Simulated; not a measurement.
# Na6O5Pb, PBE: a self-consistent calculation at fixed positions

Program: an electronic-structure code (development build), plane waves with its own PAW datasets. The cell is strained, with displaced atoms. It was generated, and needn't be a real material.

## Input

Lengths are in Å, energies in eV and positions fractional. Keys for the starting density, mixing and convergence are left out.

```yaml
crystal:
  lattice:
    - [0.017271, -0.029768, 5.654892]
    - [3.912224, -4.000238, 2.860136]
    - [3.890537, 3.995822, -2.836131]
  atoms:
    - { symbol: Na, position: [0.294473, 0.99707, 0.604809] }
    - { symbol: Na, position: [0.269677, 0.428383, 0.99896] }
    - { symbol: Na, position: [0.679966, 0.004299, 0.408695] }
    - { symbol: Na, position: [0.697622, 0.591308, 0.99359] }
    - { symbol: O, position: [0.983823, 0.292591, 0.277978] }
    - { symbol: O, position: [0.243581, 0.723923, 0.252485] }
    - { symbol: O, position: [0.986869, 0.726924, 0.721773] }
    - { symbol: O, position: [0.733569, 0.260476, 0.705294] }
    - { symbol: O, position: [0.446858, 0.009186, 0.017013] }
    - { symbol: Na, position: [0.746868, 0.504255, 0.51104] }
    - { symbol: Na, position: [0.256288, 0.515512, 0.504431] }
    - { symbol: Pb, position: [0.054077, 0.010255, 0.988407] }
kpoints:
  mp_grid: { grid: [4, 3, 3], shift: [0.0, 0.5, 0.5] }
magnetization:
  spin_polarized: false
scf:
  occupations: { method: fermi_dirac }
  lower_state_search: "off"
hamiltonian:
  pseudopotentials: { kind: paw }
  xc: pbe
basis:
  ecutwfc: 420
```

## Result

- Free energy: -23664.0278 eV per cell, -1972.0023 eV per atom (its zero depends on the PAW datasets)
- Energy extrapolated to zero smearing: -23664.0276 eV per cell
- Valence electrons: 98
- k-points at the start of the run: 19
- Spin: not polarised

Electrons near each atom are the smooth valence density's integral over a sphere (radii in Å: Na 1.40, O 0.95, Pb 1.40). The spheres may overlap, only waves up to 11 Å⁻¹ are summed, and the values aren't ionic charges.

| Atom | Electrons |
|---|---|
| Na 1 | 8.34 |
| Na 2 | 8.50 |
| Na 3 | 8.52 |
| Na 4 | 8.38 |
| O 5 | 5.56 |
| O 6 | 5.58 |
| O 7 | 5.60 |
| O 8 | 5.62 |
| O 9 | 5.61 |
| Na 10 | 8.61 |
| Na 11 | 8.56 |
| Pb 12 | 12.12 |

Long-wave Fourier components of the smooth valence density, as the integral over the cell of the density times exp(-iG·r), in electrons:

| h k l | d, Å | Re | Im |
|---|---|---|---|
| 0 1 0 | 5.577 | -0.62 | 0.81 |
| 0 0 1 | 5.571 | 0.15 | 1.58 |
| 1 1 -1 | 4.634 | 2.47 | -6.94 |
| 1 1 0 | 4.592 | 4.51 | -4.85 |
| 1 0 0 | 4.588 | 5.91 | -4.98 |
| 1 0 -1 | 4.565 | 7.01 | -8.01 |
| 0 1 -1 | 3.983 | 5.20 | -0.38 |
| 0 1 1 | 3.901 | 4.63 | 1.16 |
| 1 2 -1 | 3.022 | -1.42 | -6.60 |
| 1 1 -2 | 3.013 | -0.16 | -3.15 |
| 1 0 1 | 2.995 | 0.22 | -4.96 |
| 1 2 0 | 2.993 | -4.05 | -4.74 |
| 1 -1 0 | 2.990 | -4.36 | -3.24 |
| 1 1 1 | 2.979 | 0.04 | -3.40 |

This state isn't known to be the ground state.
